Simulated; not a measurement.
# Cd6Pr2BP5, PBE: a self-consistent calculation at fixed positions

Program: an electronic-structure code (development build), plane waves with its own PAW datasets. The cell is a crystal's, with a point defect. It was generated, and needn't be a real material.

## Input

Lengths are in Å, energies in eV and positions fractional. Keys for the starting density, mixing and convergence are left out.

```yaml
crystal:
  lattice:
    - [4.308373, 0.085115, 0.023305]
    - [-2.080475, 3.573029, 0.05836]
    - [0.114185, 0.396107, 20.708121]
  atoms:
    - { symbol: Cd, position: [0.336996, 0.649063, 0.124037] }
    - { symbol: Cd, position: [0.622504, 0.306066, 0.629856] }
    - { symbol: Cd, position: [0.36935, 0.704212, 0.379802] }
    - { symbol: Cd, position: [0.674554, 0.342752, 0.866847] }
    - { symbol: Pr, position: [0.974477, 0.999632, 0.0112] }
    - { symbol: Pr, position: [0.953106, 0.966144, 0.495366] }
    - { symbol: B, position: [0.318681, 0.659642, 0.581071] }
    - { symbol: P, position: [0.65855, 0.316386, 0.080989] }
    - { symbol: P, position: [0.365533, 0.690201, 0.926292] }
    - { symbol: P, position: [0.661973, 0.325631, 0.418257] }
    - { symbol: Cd, position: [0.305698, 0.649018, 0.747286] }
    - { symbol: Cd, position: [0.647965, 0.328946, 0.242863] }
    - { symbol: P, position: [0.315275, 0.68242, 0.246967] }
    - { symbol: P, position: [0.674194, 0.330016, 0.756767] }
kpoints:
  mp_grid: { grid: [5, 5, 1], shift: [0.5, 0.5, 0.5] }
magnetization:
  spin_polarized: false
scf:
  occupations: { method: fermi_dirac }
  lower_state_search: "off"
hamiltonian:
  pseudopotentials: { kind: paw }
  xc: pbe
basis:
  ecutwfc: 420
```

## Result

- Free energy: -67331.5862 eV per cell, -4809.3990 eV per atom (its zero depends on the PAW datasets)
- Energy extrapolated to zero smearing: -67331.1181 eV per cell
- Valence electrons: 174
- k-points at the start of the run: 13
- Spin: not polarised

Electrons near each atom are the smooth valence density's integral over a sphere (radii in Å: Cd 1.40, Pr 1.40, B 1.15, P 1.39). The spheres may overlap, only waves up to 11 Å⁻¹ are summed, and the values aren't ionic charges.

| Atom | Electrons |
|---|---|
| Cd 1 | 18.87 |
| Cd 2 | 18.67 |
| Cd 3 | 18.84 |
| Cd 4 | 18.86 |
| Pr 5 | 10.45 |
| Pr 6 | 10.37 |
| B 7 | 2.25 |
| P 8 | 4.66 |
| P 9 | 4.44 |
| P 10 | 4.64 |
| Cd 11 | 18.90 |
| Cd 12 | 18.93 |
| P 13 | 4.70 |
| P 14 | 4.86 |

Long-wave Fourier components of the smooth valence density, as its integral over the cell times exp(-iG·r), in electrons:

| h k l | d, Å | Re | Im |
|---|---|---|---|
| 0 0 1 | 20.696 | 2.00 | -0.77 |
| 0 0 2 | 10.348 | -16.5 | -1.95 |
| 0 0 3 | 6.899 | -3.45 | -9.51 |
| 0 0 4 | 5.174 | -13.6 | 3.95 |
| 0 0 5 | 4.139 | 5.04 | -9.94 |
| 1 0 0 | 3.765 | -44.2 | 2.05 |
| 1 0 1 | 3.723 | -5.24 | 2.98 |
| 1 0 -1 | 3.686 | 12.4 | -2.56 |
| 1 -1 0 | 3.635 | -35.5 | -0.18 |
| 0 1 0 | 3.611 | -35.0 | -0.38 |
| 1 -1 -1 | 3.587 | -12.2 | 4.27 |
| 0 1 1 | 3.581 | 7.95 | -5.29 |
| 1 -1 1 | 3.574 | 12.5 | -1.15 |
| 1 0 2 | 3.571 | 23.1 | 3.91 |

This state isn't known to be the ground state.
